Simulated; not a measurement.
# Ag2As4Li2, r2SCAN: a self-consistent calculation at fixed positions

Program: an electronic-structure code (development build), plane waves with its own PAW datasets. The cell is a known structure type with other elements put in, then strained and with its atoms displaced. It was generated, and needn't be a real material.

## Input

Lengths are in Å, energies in eV and positions fractional. Keys for the starting density, mixing and convergence are left out.

```yaml
crystal:
  lattice:
    - [3.831611, 0.012043, 0.007106]
    - [0.012043, 3.740233, -0.01902]
    - [0.018342, -0.049099, 9.928281]
  atoms:
    - { symbol: Ag, position: [0.763191, 0.227851, 0.998826] }
    - { symbol: Ag, position: [0.229917, 0.771331, 0.988622] }
    - { symbol: As, position: [0.20422, 0.236204, 0.183856] }
    - { symbol: As, position: [0.73994, 0.735481, 0.842806] }
    - { symbol: Li, position: [0.263842, 0.246737, 0.718934] }
    - { symbol: Li, position: [0.754136, 0.719998, 0.259538] }
    - { symbol: As, position: [0.716371, 0.235285, 0.483418] }
    - { symbol: As, position: [0.273444, 0.750033, 0.491794] }
kpoints:
  mp_grid: { grid: [5, 5, 2], shift: [0.0, 0.0, 0.5] }
magnetization:
  spin_polarized: false
scf:
  occupations: { method: fermi_dirac }
  lower_state_search: "off"
hamiltonian:
  pseudopotentials: { kind: paw }
  xc: r2scan
basis:
  ecutwfc: 500
```

## Result

- Free energy: -35075.6858 eV per cell, -4384.4607 eV per atom (its zero depends on the PAW datasets)
- Energy extrapolated to zero smearing: -35075.6243 eV per cell
- Valence electrons: 104
- k-points at the start of the run: 25
- Spin: not polarised

Electrons near each atom are the smooth valence density's integral over a sphere (radii in Å: Ag 1.40, As 1.40, Li 1.40). The spheres may overlap, only waves up to 11 Å⁻¹ are summed, and the values aren't ionic charges.

| Atom | Electrons |
|---|---|
| Ag 1 | 18.55 |
| Ag 2 | 18.55 |
| As 3 | 14.07 |
| As 4 | 14.42 |
| Li 5 | 2.50 |
| Li 6 | 2.67 |
| As 7 | 13.98 |
| As 8 | 13.99 |

Long-wave Fourier components of the smooth valence density, as its integral over the cell times exp(-iG·r), in electrons:

| h k l | d, Å | Re | Im |
|---|---|---|---|
| 0 0 1 | 9.928 | 20.7 | -2.00 |
| 0 0 2 | 4.964 | 39.0 | 8.15 |
| 1 0 0 | 3.832 | 1.37 | 0.44 |
| 0 1 0 | 3.740 | 4.58 | 0.07 |
| 1 0 1 | 3.579 | -5.91 | -0.93 |
| 1 0 -1 | 3.570 | 21.5 | 5.60 |
| 0 1 -1 | 3.512 | 19.5 | 3.01 |
| 0 1 1 | 3.488 | -14.2 | 0.50 |
| 0 0 3 | 3.309 | -13.2 | 3.93 |
| 1 0 2 | 3.039 | -19.3 | -0.69 |
| 1 0 -2 | 3.028 | 14.2 | 5.27 |
| 0 1 -2 | 3.002 | 22.5 | 3.83 |
| 0 1 2 | 2.973 | -13.5 | 1.66 |
| 1 1 0 | 2.685 | 20.0 | -3.00 |

This state isn't known to be the ground state.
